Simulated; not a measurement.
# Dy2Cl4, PBE +U: a self-consistent calculation at fixed positions

Program: an electronic-structure code (development build), plane waves with its own PAW datasets. The cell is a known structure type with other elements put in, at an estimated volume. It was generated, and needn't be a real material.

## Input

Lengths are in Å, energies in eV and positions fractional. Keys for the starting density, mixing and convergence are left out.

```yaml
crystal:
  lattice:
    - [3.33961599, 3.33961599, 0.0]
    - [-3.33961599, 3.33961599, 0.0]
    - [0.0, 0.0, 6.67923198]
  atoms:
    - { symbol: Dy, position: [0.0, 0.0, 0.0], spin: 4.0 }
    - { symbol: Dy, position: [0.5, 0.5, 0.5], spin: -4.0 }
    - { symbol: Cl, position: [0.5, 0.0, 0.25] }
    - { symbol: Cl, position: [0.0, 0.5, 0.75] }
    - { symbol: Cl, position: [0.5, 0.0, 0.75] }
    - { symbol: Cl, position: [0.0, 0.5, 0.25] }
kpoints:
  mp_grid: { grid: [4, 4, 3], shift: [0.5, 0.5, 0.5] }
magnetization:
  spin_polarized: true
scf:
  occupations: { method: fermi_dirac }
hamiltonian:
  pseudopotentials: { kind: paw }
  xc: pbe
  hubbard:
    projectors: all-electron-ortho-atomic
    sites: [{ species: Dy, l: f, u_eff: 2.16 }]
basis:
  ecutwfc: 420
```

## Result

- Free energy: -25541.3047 eV per cell, -4256.8841 eV per atom (its zero depends on the PAW datasets)
- Energy extrapolated to zero smearing: -25541.2884 eV per cell
- Valence electrons: 68
- k-points at the start of the run: 24 (the crystal's symmetry wasn't imposed)
- Spin: collinear
- Total spin moment of the cell: about 0.0 μB

Electrons near each atom are the smooth valence density's integral over a sphere (radii in Å: Dy 1.40, Cl 1.28). The spheres may overlap, only waves up to 11 Å⁻¹ are summed, and the values aren't ionic charges. The spin moments are the program's own, from other spheres that don't overlap.

| Atom | Electrons | Spin moment, μB |
|---|---|---|
| Dy 1 | 17.90 | 4.02 |
| Dy 2 | 17.90 | -4.02 |
| Cl 3 | 6.30 | 0.00 |
| Cl 4 | 6.30 | 0.00 |
| Cl 5 | 6.30 | 0.00 |
| Cl 6 | 6.30 | 0.00 |

Long-wave Fourier components of the smooth valence density, as the integral over the cell of the density times exp(-iG·r), in electrons:

| h k l | d, Å | Re | Im |
|---|---|---|---|
| 0 1 1 | 3.856 | 29.6 | 0.00 |
| 0 1 -1 | 3.856 | 29.6 | 0.00 |
| 1 0 1 | 3.856 | 29.6 | 0.00 |
| 1 0 -1 | 3.856 | 29.6 | 0.00 |
| 0 0 2 | 3.340 | 11.1 | 0.00 |
| 1 1 0 | 3.340 | 11.1 | 0.00 |
| 1 -1 0 | 3.340 | 11.1 | 0.00 |
| 0 2 0 | 2.361 | 30.3 | 0.00 |
| 1 1 2 | 2.361 | 30.3 | 0.00 |
| 1 1 -2 | 2.361 | 30.3 | 0.00 |
| 1 -1 2 | 2.361 | 30.3 | 0.00 |
| 1 -1 -2 | 2.361 | 30.3 | 0.00 |
| 2 0 0 | 2.361 | 30.3 | 0.00 |
| 0 1 3 | 2.014 | 17.8 | 0.00 |

This state isn't known to be the ground state. An open f shell has many self-consistent states, and a run often ends in a higher one.
